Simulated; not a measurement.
# Sn2Zr6H4Lu, PBE: a self-consistent calculation at fixed positions

Program: an electronic-structure code (development build), plane waves with its own PAW datasets. The cell is a crystal's, with a point defect. It was generated, and needn't be a real material.

## Input

Lengths are in Å, energies in eV and positions fractional. Keys for the starting density, mixing and convergence are left out.

```yaml
crystal:
  lattice:
    - [4.436113, 5.462667, -0.120728]
    - [4.17717, -5.260768, 0.150916]
    - [-0.017774, 0.124702, -5.09568]
  atoms:
    - { symbol: Sn, position: [0.707976, 0.292854, 0.747798] }
    - { symbol: Sn, position: [0.283702, 0.656752, 0.229927] }
    - { symbol: Zr, position: [0.138343, 0.86739, 0.717181] }
    - { symbol: Zr, position: [0.902904, 0.13513, 0.230471] }
    - { symbol: Zr, position: [0.617766, 0.829457, 0.736018] }
    - { symbol: Zr, position: [0.378552, 0.187259, 0.299351] }
    - { symbol: Zr, position: [0.813906, 0.594979, 0.270955] }
    - { symbol: Zr, position: [0.169552, 0.415038, 0.7697] }
    - { symbol: H, position: [0.16879, 0.137101, 0.022017] }
    - { symbol: H, position: [0.867621, 0.866805, 0.50689] }
    - { symbol: H, position: [0.844027, 0.842144, 0.990241] }
    - { symbol: H, position: [0.157149, 0.117729, 0.481525] }
    - { symbol: Lu, position: [0.451942, 0.511066, 0.491974] }
kpoints:
  mp_grid: { grid: [3, 3, 4], shift: [0.5, 0.5, 0.0] }
magnetization:
  spin_polarized: false
scf:
  occupations: { method: fermi_dirac }
  lower_state_search: "off"
hamiltonian:
  pseudopotentials: { kind: paw }
  xc: pbe
basis:
  ecutwfc: 420
```

## Result

- Free energy: -51942.0951 eV per cell, -3995.5458 eV per atom (its zero depends on the PAW datasets)
- Energy extrapolated to zero smearing: -51941.9133 eV per cell
- Valence electrons: 129
- k-points at the start of the run: 19
- Spin: not polarised

Electrons near each atom are the smooth valence density's integral over a sphere (radii in Å: Sn 1.40, Zr 1.40, H 0.66, Lu 1.40). The spheres may overlap, only waves up to 11 Å⁻¹ are summed, and the values aren't ionic charges.

| Atom | Electrons |
|---|---|
| Sn 1 | 12.29 |
| Sn 2 | 12.68 |
| Zr 3 | 9.89 |
| Zr 4 | 9.86 |
| Zr 5 | 10.11 |
| Zr 6 | 10.37 |
| Zr 7 | 9.99 |
| Zr 8 | 10.24 |
| H 9 | 0.68 |
| H 10 | 0.69 |
| H 11 | 0.67 |
| H 12 | 0.74 |
| Lu 13 | 24.43 |

Long-wave Fourier components of the smooth valence density, as its integral over the cell times exp(-iG·r), in electrons:

| h k l | d, Å | Re | Im |
|---|---|---|---|
| 1 0 0 | 6.869 | -16.7 | -8.83 |
| 0 1 0 | 6.556 | -25.4 | 0.08 |
| 1 -1 0 | 5.352 | 13.3 | 10.5 |
| 0 0 1 | 5.091 | -24.9 | -0.82 |
| 1 1 0 | 4.303 | 26.2 | 6.63 |
| 1 0 1 | 4.140 | 14.8 | 5.24 |
| 0 1 -1 | 4.096 | 16.6 | -6.00 |
| 1 0 -1 | 4.042 | 27.2 | 6.51 |
| 0 1 1 | 3.950 | 18.4 | 2.74 |
| 1 -1 1 | 3.784 | -21.7 | -6.82 |
| 1 -1 -1 | 3.600 | -17.7 | 5.94 |
| 2 0 0 | 3.435 | -8.17 | 8.73 |
| 2 -1 0 | 3.353 | -7.11 | -10.2 |
| 1 1 -1 | 3.301 | -14.9 | -2.94 |

This state isn't known to be the ground state.
